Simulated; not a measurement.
# TlSc3B, a composed functional: a self-consistent calculation at fixed positions

Program: an electronic-structure code (development build), plane waves with its own PAW datasets. The cell is strained, with displaced atoms. It was generated, and needn't be a real material.

## Input

Lengths are in Å, energies in eV and positions fractional. Keys for the starting density, mixing and convergence are left out.

```yaml
crystal:
  lattice:
    - [4.475651, -0.034368, -0.007163]
    - [-0.034368, 4.498628, 0.02504]
    - [-0.007163, 0.02504, 4.532223]
  atoms:
    - { symbol: Tl, position: [0.997716, 0.000528, 0.983506] }
    - { symbol: Sc, position: [0.996391, 0.519066, 0.491662] }
    - { symbol: Sc, position: [0.476272, 0.001474, 0.49602] }
    - { symbol: Sc, position: [0.497736, 0.508198, 0.006537] }
    - { symbol: B, position: [0.474381, 0.519028, 0.489753] }
kpoints:
  mp_grid: { grid: [4, 4, 4], shift: [0.0, 0.0, 0.0] }
magnetization:
  spin_polarized: false
scf:
  occupations: { method: fermi_dirac }
  lower_state_search: "off"
hamiltonian:
  pseudopotentials: { kind: paw }
  xc: { exchange: r2scan, correlation: pbesol }
basis:
  ecutwfc: 500
```

## Result

- Free energy: -18064.0826 eV per cell, -3612.8165 eV per atom (its zero depends on the PAW datasets)
- Energy extrapolated to zero smearing: -18064.0312 eV per cell
- Valence electrons: 49
- k-points at the start of the run: 36
- Spin: not polarised

Electrons near each atom are the smooth valence density's integral over a sphere (radii in Å: Tl 1.40, Sc 1.40, B 1.15). The spheres may overlap, only waves up to 11 Å⁻¹ are summed, and the values aren't ionic charges.

| Atom | Electrons |
|---|---|
| Tl 1 | 11.53 |
| Sc 2 | 9.72 |
| Sc 3 | 9.70 |
| Sc 4 | 9.68 |
| B 5 | 3.20 |

Long-wave Fourier components of the smooth valence density, as its integral over the cell times exp(-iG·r), in electrons:

| h k l | d, Å | Re | Im |
|---|---|---|---|
| 0 0 1 | 4.532 | -1.02 | -0.15 |
| 0 1 0 | 4.498 | -0.89 | 1.62 |
| 1 0 0 | 4.475 | -0.86 | -1.44 |
| 0 1 1 | 3.210 | 2.61 | 0.72 |
| 1 -1 0 | 3.197 | 2.67 | -0.87 |
| 1 0 -1 | 3.189 | 2.53 | 0.15 |
| 1 0 1 | 3.179 | 2.41 | 2.12 |
| 0 1 -1 | 3.175 | 2.41 | -1.98 |
| 1 1 0 | 3.148 | 2.62 | -0.36 |
| 1 -1 -1 | 2.625 | 21.3 | 1.07 |
| 1 -1 1 | 2.600 | 21.0 | 2.48 |
| 1 1 1 | 2.592 | 21.0 | 0.76 |
| 1 1 -1 | 2.579 | 20.9 | -0.67 |
| 0 0 2 | 2.266 | 19.6 | 1.48 |

This state isn't known to be the ground state.
